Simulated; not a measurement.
# Cs2Au2SSe, r2SCAN: a self-consistent calculation at fixed positions

Program: an electronic-structure code (development build), plane waves with its own PAW datasets. The cell is a crystal's, with a point defect. It was generated, and needn't be a real material.

## Input

Lengths are in Å, energies in eV and positions fractional. Keys for the starting density, mixing and convergence are left out.

```yaml
crystal:
  lattice:
    - [3.345359, 4.213307, 0.118355]
    - [3.366765, -4.231089, -0.040859]
    - [-0.074219, -0.12667, -6.469657]
  atoms:
    - { symbol: Cs, position: [0.366629, 0.619033, 0.746682] }
    - { symbol: Cs, position: [0.62394, 0.367769, 0.262275] }
    - { symbol: Au, position: [0.005393, 0.998408, 0.001736] }
    - { symbol: Au, position: [0.003434, 0.004768, 0.501139] }
    - { symbol: S, position: [0.806096, 0.195628, 0.754036] }
    - { symbol: Se, position: [0.193459, 0.804173, 0.24675] }
kpoints:
  mp_grid: { grid: [4, 4, 3], shift: [0.0, 0.0, 0.5] }
magnetization:
  spin_polarized: false
scf:
  occupations: { method: methfessel_paxton, width: 0.0706 }
  lower_state_search: "off"
hamiltonian:
  pseudopotentials: { kind: paw }
  xc: r2scan
basis:
  ecutwfc: 500
```

## Result

- Free energy: -44087.5720 eV per cell, -7347.9287 eV per atom (its zero depends on the PAW datasets)
- Energy extrapolated to zero smearing: -44087.5720 eV per cell
- Valence electrons: 78
- k-points at the start of the run: 26
- Spin: not polarised

Electrons near each atom are the smooth valence density's integral over a sphere (radii in Å: Cs 1.40, Au 1.40, S 1.32, Se 1.40). The spheres may overlap, only waves up to 11 Å⁻¹ are summed, and the values aren't ionic charges.

| Atom | Electrons |
|---|---|
| Cs 1 | 6.71 |
| Cs 2 | 6.71 |
| Au 3 | 18.15 |
| Au 4 | 17.97 |
| S 5 | 5.51 |
| Se 6 | 15.49 |

Long-wave Fourier components of the smooth valence density, as its integral over the cell times exp(-iG·r), in electrons:

| h k l | d, Å | Re | Im |
|---|---|---|---|
| 0 0 1 | 6.465 | -0.25 | -9.55 |
| 0 1 0 | 5.268 | 30.0 | 8.08 |
| 1 0 0 | 5.238 | 30.3 | -9.84 |
| 1 -1 0 | 4.220 | 15.9 | -6.30 |
| 1 0 -1 | 4.156 | 9.31 | 2.47 |
| 0 1 1 | 4.095 | 9.50 | -2.39 |
| 0 1 -1 | 4.072 | -8.63 | 4.26 |
| 1 0 1 | 3.989 | -8.39 | -3.48 |
| 1 -1 -1 | 3.598 | 17.8 | -7.27 |
| 1 -1 1 | 3.473 | -17.6 | 6.05 |
| 1 1 0 | 3.355 | 47.4 | -0.32 |
| 0 0 2 | 3.232 | 3.58 | -0.38 |
| 1 1 -1 | 3.007 | -0.09 | 8.63 |
| 1 1 1 | 2.950 | 0.07 | -7.97 |

This state isn't known to be the ground state.
